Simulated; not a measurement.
# O4Yb2H2Mn8S8, LDA: a self-consistent calculation at fixed positions

Program: an electronic-structure code (development build), plane waves with its own PAW datasets. The cell is a stack of two films. It was generated, and needn't be a real material.

## Input

Lengths are in Å, energies in eV and positions fractional. Keys for the starting density, mixing and convergence are left out.

```yaml
crystal:
  lattice:
    - [7.355581, -0.046161, -0.040403]
    - [-0.023681, 3.838632, -0.018827]
    - [-0.08999, -0.081741, 16.796333]
  atoms:
    - { symbol: O, position: [0.688999, 0.492376, 0.014406] }
    - { symbol: O, position: [0.409185, 0.998373, 0.077886] }
    - { symbol: Yb, position: [0.23302, 0.499141, 0.050585] }
    - { symbol: Yb, position: [0.864504, 0.998461, 0.042458] }
    - { symbol: O, position: [0.980007, 0.508858, 0.106036] }
    - { symbol: O, position: [0.733971, 0.997507, 0.169372] }
    - { symbol: H, position: [0.606727, 0.495562, 0.061076] }
    - { symbol: H, position: [0.494559, 0.997233, 0.033643] }
    - { symbol: Mn, position: [0.074781, 0.489665, 0.348504] }
    - { symbol: Mn, position: [0.075738, 0.98242, 0.539905] }
    - { symbol: Mn, position: [0.077666, 0.494885, 0.735567] }
    - { symbol: Mn, position: [0.077942, 0.979262, 0.928601] }
    - { symbol: Mn, position: [0.571845, 0.996822, 0.281933] }
    - { symbol: Mn, position: [0.571802, 0.485964, 0.477605] }
    - { symbol: Mn, position: [0.572074, 0.985404, 0.670135] }
    - { symbol: Mn, position: [0.575623, 0.496139, 0.862625] }
    - { symbol: S, position: [0.445394, 0.495564, 0.348434] }
    - { symbol: S, position: [0.448179, 0.992215, 0.540326] }
    - { symbol: S, position: [0.447765, 0.482874, 0.733424] }
    - { symbol: S, position: [0.448715, 0.986405, 0.927274] }
    - { symbol: S, position: [0.946441, 0.989416, 0.283845] }
    - { symbol: S, position: [0.951039, 0.488716, 0.478613] }
    - { symbol: S, position: [0.947781, 0.985186, 0.670193] }
    - { symbol: S, position: [0.945158, 0.489075, 0.86359] }
kpoints:
  mp_grid: { grid: [3, 5, 1], shift: [0.5, 0.0, 0.0] }
magnetization:
  spin_polarized: false
scf:
  occupations: { method: fermi_dirac, width: 0.0319 }
  lower_state_search: "off"
hamiltonian:
  pseudopotentials: { kind: paw }
  xc: lda
basis:
  ecutwfc: 420
```

## Result

- Free energy: -67047.4451 eV per cell, -2793.6435 eV per atom (its zero depends on the PAW datasets)
- Energy extrapolated to zero smearing: -67047.3484 eV per cell
- Valence electrons: 242
- k-points at the start of the run: 8
- Spin: not polarised

Electrons near each atom are the smooth valence density's integral over a sphere (radii in Å: O 0.95, Yb 1.40, H 0.66, Mn 1.40, S 1.32). The spheres may overlap, only waves up to 11 Å⁻¹ are summed, and the values aren't ionic charges.

| Atom | Electrons |
|---|---|
| O 1 | 5.76 |
| O 2 | 5.78 |
| Yb 3 | 22.18 |
| Yb 4 | 22.16 |
| O 5 | 5.56 |
| O 6 | 5.33 |
| H 7 | 0.97 |
| H 8 | 1.07 |
| Mn 9 | 14.19 |
| Mn 10 | 14.24 |
| Mn 11 | 14.20 |
| Mn 12 | 14.40 |
| Mn 13 | 14.01 |
| Mn 14 | 14.23 |
| Mn 15 | 14.23 |
| Mn 16 | 14.20 |
| S 17 | 5.26 |
| S 18 | 5.27 |
| S 19 | 5.27 |
| S 20 | 5.26 |
| S 21 | 5.06 |
| S 22 | 5.27 |
| S 23 | 5.23 |
| S 24 | 5.25 |

Long-wave Fourier components of the smooth valence density, as its integral over the cell times exp(-iG·r), in electrons:

| h k l | d, Å | Re | Im |
|---|---|---|---|
| 0 0 1 | 16.795 | 29.4 | 2.10 |
| 0 0 2 | 8.398 | 37.3 | -5.72 |
| 1 0 0 | 7.355 | 13.1 | 2.77 |
| 1 0 -1 | 6.764 | 9.57 | 2.20 |
| 1 0 1 | 6.710 | 19.8 | -2.45 |
| 0 0 3 | 5.598 | 35.3 | -22.0 |
| 1 0 -2 | 5.563 | 14.1 | -2.23 |
| 1 0 2 | 5.503 | 17.6 | -14.8 |
| 1 0 -3 | 4.478 | 21.3 | 4.77 |
| 1 0 3 | 4.431 | 2.73 | -21.9 |
| 0 0 4 | 4.199 | 21.0 | -36.2 |
| 0 1 0 | 3.838 | -0.22 | 2.01 |
| 0 1 -1 | 3.750 | 3.51 | 6.52 |
| 0 1 1 | 3.734 | 0.69 | -4.30 |

This state isn't known to be the ground state.
